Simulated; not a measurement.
# Ag6P2O8, r2SCAN: a self-consistent calculation at fixed positions

Program: an electronic-structure code (development build), plane waves with its own PAW datasets. The cell matches entry 1007043 of the Crystallography Open Database, at 1.020 times its volume per atom.

## Input

Lengths are in Å, energies in eV and positions fractional. Keys for the starting density, mixing and convergence are left out.

```yaml
crystal:
  lattice:
    - [6.066609, 0.0, 0.0]
    - [0.0, 6.066609, 0.0]
    - [0.0, 0.0, 6.066609]
  atoms:
    - { symbol: Ag, position: [0.25, 0.0, 0.5] }
    - { symbol: Ag, position: [0.5, 0.25, 0.0] }
    - { symbol: Ag, position: [0.75, 0.0, 0.5] }
    - { symbol: Ag, position: [0.5, 0.75, 0.0] }
    - { symbol: Ag, position: [0.0, 0.5, 0.25] }
    - { symbol: Ag, position: [0.0, 0.5, 0.75] }
    - { symbol: P, position: [0.0, 0.0, 0.0] }
    - { symbol: P, position: [0.5, 0.5, 0.5] }
    - { symbol: O, position: [0.1486, 0.1486, 0.1486] }
    - { symbol: O, position: [0.6486, 0.3514, 0.3514] }
    - { symbol: O, position: [0.8514, 0.8514, 0.1486] }
    - { symbol: O, position: [0.3514, 0.6486, 0.3514] }
    - { symbol: O, position: [0.1486, 0.8514, 0.8514] }
    - { symbol: O, position: [0.6486, 0.6486, 0.6486] }
    - { symbol: O, position: [0.8514, 0.1486, 0.8514] }
    - { symbol: O, position: [0.3514, 0.3514, 0.6486] }
kpoints:
  mp_grid: { grid: [3, 3, 3], shift: [0.0, 0.0, 0.0] }
magnetization:
  spin_polarized: false
scf:
  occupations: { method: gaussian, width: 0.0837 }
  lower_state_search: "off"
hamiltonian:
  pseudopotentials: { kind: paw }
  xc: r2scan
basis:
  ecutwfc: 500
```

## Result

- Free energy: -51689.3721 eV per cell, -3230.5858 eV per atom (its zero depends on the PAW datasets)
- Energy extrapolated to zero smearing: -51689.3721 eV per cell
- Valence electrons: 172
- k-points at the start of the run: 4
- Spin: not polarised

Electrons near each atom are the smooth valence density's integral over a sphere (radii in Å: Ag 1.40, P 1.39, O 0.95). The spheres may overlap, only waves up to 11 Å⁻¹ are summed, and the values aren't ionic charges.

| Atom | Electrons |
|---|---|
| Ag 1 | 17.88 |
| Ag 2 | 17.88 |
| Ag 3 | 17.88 |
| Ag 4 | 17.88 |
| Ag 5 | 17.88 |
| Ag 6 | 17.88 |
| P 7 | 9.31 |
| P 8 | 9.31 |
| O 9 | 5.86 |
| O 10 | 5.86 |
| O 11 | 5.86 |
| O 12 | 5.86 |
| O 13 | 5.86 |
| O 14 | 5.86 |
| O 15 | 5.86 |
| O 16 | 5.86 |

Long-wave Fourier components of the smooth valence density, as its integral over the cell times exp(-iG·r), in electrons:

| h k l | d, Å | Re | Im |
|---|---|---|---|
| 0 1 1 | 4.290 | -10.3 | 0.00 |
| 0 1 -1 | 4.290 | -10.3 | 0.00 |
| 1 0 1 | 4.290 | -10.3 | 0.00 |
| 1 0 -1 | 4.290 | -10.3 | 0.00 |
| 1 1 0 | 4.290 | -10.3 | 0.00 |
| 1 -1 0 | 4.290 | -10.3 | 0.00 |
| 0 0 2 | 3.033 | 18.2 | 0.00 |
| 0 2 0 | 3.033 | 18.2 | 0.00 |
| 2 0 0 | 3.033 | 18.2 | 0.00 |
| 0 1 2 | 2.713 | 47.0 | 0.00 |
| 0 1 -2 | 2.713 | 47.0 | 0.00 |
| 0 2 1 | 2.713 | -47.0 | 0.00 |
| 0 2 -1 | 2.713 | -47.0 | 0.00 |
| 1 0 2 | 2.713 | -47.0 | 0.00 |

This state isn't known to be the ground state.
